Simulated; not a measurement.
# C2ONH6, PBE: a self-consistent calculation at fixed positions

Program: an electronic-structure code (development build), plane waves with its own PAW datasets. The system is an isolated atom, molecule or cluster in a periodic box.

## Input

Lengths are in Å, energies in eV and positions fractional. Keys for the starting density, mixing and convergence are left out.

```yaml
crystal:
  lattice:
    - [10.897044, 0.0, 0.0]
    - [0.0, 12.510984, 0.0]
    - [0.0, 0.0, 12.199817]
  atoms:
    - { symbol: C, position: [0.45568735, 0.423082236, 0.564864885], spin: 1.0 }
    - { symbol: C, position: [0.547276142, 0.41988133, 0.461718361], spin: 0.0 }
    - { symbol: O, position: [0.617292103, 0.514947524, 0.471945957], spin: 0.0 }
    - { symbol: "N", position: [0.550443401, 0.598762104, 0.430672613], spin: 0.0 }
    - { symbol: H, position: [0.511964022, 0.406049073, 0.641493209], spin: 0.0 }
    - { symbol: H, position: [0.382707897, 0.361903242, 0.557666706], spin: 0.0 }
    - { symbol: H, position: [0.494666188, 0.415531955, 0.389216789], spin: 0.0 }
    - { symbol: H, position: [0.595968253, 0.34508701, 0.472924804], spin: 0.0 }
    - { symbol: H, position: [0.563615825, 0.65491299, 0.484025376], spin: 0.0 }
    - { symbol: H, position: [0.589392467, 0.625239941, 0.358506791], spin: 0.0 }
kpoints:
  mp_grid: { grid: [1, 1, 1], shift: [0.0, 0.0, 0.0] }
magnetization:
  spin_polarized: true
scf:
  occupations: { method: fermi_dirac }
hamiltonian:
  pseudopotentials: { kind: paw }
  xc: pbe
basis:
  ecutwfc: 420
```

## Result

- Free energy: -1544.6630 eV per cell, -154.4663 eV per atom (its zero depends on the PAW datasets)
- Energy extrapolated to zero smearing: -1544.6630 eV per cell
- Valence electrons: 25
- k-points at the start of the run: 1
- Spin: collinear
- Total spin moment of the cell: about 1.0 μB

Electrons near each atom are the smooth valence density's integral over a sphere (radii in Å: C 1.06, O 0.95, N 1.02, H 0.66). The spheres may overlap, only waves up to 11 Å⁻¹ are summed, and the values aren't ionic charges. The spin moments are the program's own, from other spheres that don't overlap.

| Atom | Electrons | Spin moment, μB |
|---|---|---|
| C 1 | 4.06 | 0.18 |
| C 2 | 4.74 | 0.00 |
| O 3 | 6.00 | 0.00 |
| N 4 | 5.62 | 0.00 |
| H 5 | 0.82 | 0.00 |
| H 6 | 0.85 | 0.00 |
| H 7 | 0.93 | 0.00 |
| H 8 | 0.88 | 0.01 |
| H 9 | 1.07 | 0.00 |
| H 10 | 0.95 | 0.00 |

Long-wave Fourier components of the smooth valence density, as its integral over the cell times exp(-iG·r), in electrons:

| h k l | d, Å | Re | Im |
|---|---|---|---|
| 0 1 0 | 12.511 | -20.8 | -1.34 |
| 0 0 1 | 12.200 | -22.3 | -2.96 |
| 1 0 0 | 10.897 | -21.3 | 6.25 |
| 0 1 1 | 8.735 | 21.0 | 3.65 |
| 0 1 -1 | 8.735 | 16.4 | -1.21 |
| 1 1 0 | 8.217 | 15.9 | -4.30 |
| 1 -1 0 | 8.217 | 19.5 | -6.79 |
| 1 0 1 | 8.127 | 21.6 | -3.35 |
| 1 0 -1 | 8.127 | 16.4 | -8.31 |
| 1 1 1 | 6.815 | -18.4 | 2.23 |
| 1 1 -1 | 6.815 | -10.1 | 5.95 |
| 1 -1 1 | 6.815 | -17.4 | 4.15 |
| 1 -1 -1 | 6.815 | -17.2 | 8.48 |
| 0 2 0 | 6.255 | 11.1 | 2.06 |

This state isn't known to be the ground state.
